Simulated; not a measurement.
# La2Bi2, PBE with spin-orbit coupling: a self-consistent calculation at fixed positions

Program: an electronic-structure code (development build), plane waves with its own PAW datasets. The cell is a known structure type with other elements put in, at an estimated volume. It was generated, and needn't be a real material.

## Input

Lengths are in Å, energies in eV and positions fractional. Keys for the starting density, mixing and convergence are left out.

```yaml
crystal:
  lattice:
    - [4.235569, 0.0, 0.0]
    - [-2.117785, 3.668115, 0.0]
    - [-2.117785, 1.222705, 9.496808]
  atoms:
    - { symbol: La, position: [0.22101, 0.77899, 0.66303] }
    - { symbol: La, position: [0.77899, 0.22101, 0.33697] }
    - { symbol: Bi, position: [0.3843, 0.6157, 0.1529] }
    - { symbol: Bi, position: [0.6157, 0.3843, 0.8471] }
kpoints:
  mp_grid: { grid: [5, 5, 2], shift: [0.0, 0.0, 0.5] }
magnetization:
  noncollinear: true
  spin_orbit: true
scf:
  occupations: { method: gaussian, width: 0.0278 }
hamiltonian:
  pseudopotentials: { kind: paw_fr }
  xc: pbe
basis:
  ecutwfc: 420
```

## Result

- Free energy: -37387.2490 eV per cell, -9346.8123 eV per atom (its zero depends on the PAW datasets)
- Energy extrapolated to zero smearing: -37387.2477 eV per cell
- Valence electrons: 52
- k-points at the start of the run: 15
- Spin: spinor wavefunctions, with every site's spin moment under 0.01 μB

Electrons near each atom are the smooth valence density's integral over a sphere (radii in Å: La 1.40, Bi 1.40). The spheres may overlap, only waves up to 11 Å⁻¹ are summed, and the values aren't ionic charges.

| Atom | Electrons |
|---|---|
| La 1 | 8.32 |
| La 2 | 8.32 |
| Bi 3 | 13.04 |
| Bi 4 | 13.04 |

Long-wave Fourier components of the smooth valence density, as its integral over the cell times exp(-iG·r), in electrons:

| h k l | d, Å | Re | Im |
|---|---|---|---|
| 0 0 1 | 9.497 | 5.91 | 0.00 |
| 0 0 2 | 4.748 | -14.4 | 0.00 |
| 1 -1 -1 | 3.638 | -12.4 | 0.00 |
| 1 0 0 | 3.638 | -12.4 | 0.00 |
| 0 1 0 | 3.638 | -12.4 | 0.00 |
| 1 -1 0 | 3.552 | -7.29 | 0.00 |
| 1 0 -1 | 3.552 | -7.30 | 0.00 |
| 0 1 1 | 3.552 | -7.30 | 0.00 |
| 1 0 1 | 3.261 | -9.90 | 0.00 |
| 1 -1 -2 | 3.261 | -9.88 | 0.00 |
| 0 1 -1 | 3.261 | -9.90 | 0.00 |
| 0 0 3 | 3.166 | -7.49 | 0.00 |
| 1 0 -2 | 3.084 | 21.0 | 0.00 |
| 1 -1 1 | 3.084 | 21.0 | 0.00 |

A later search on this cell and these settings reached a state 10 meV per atom lower, so the state above isn't the ground state.
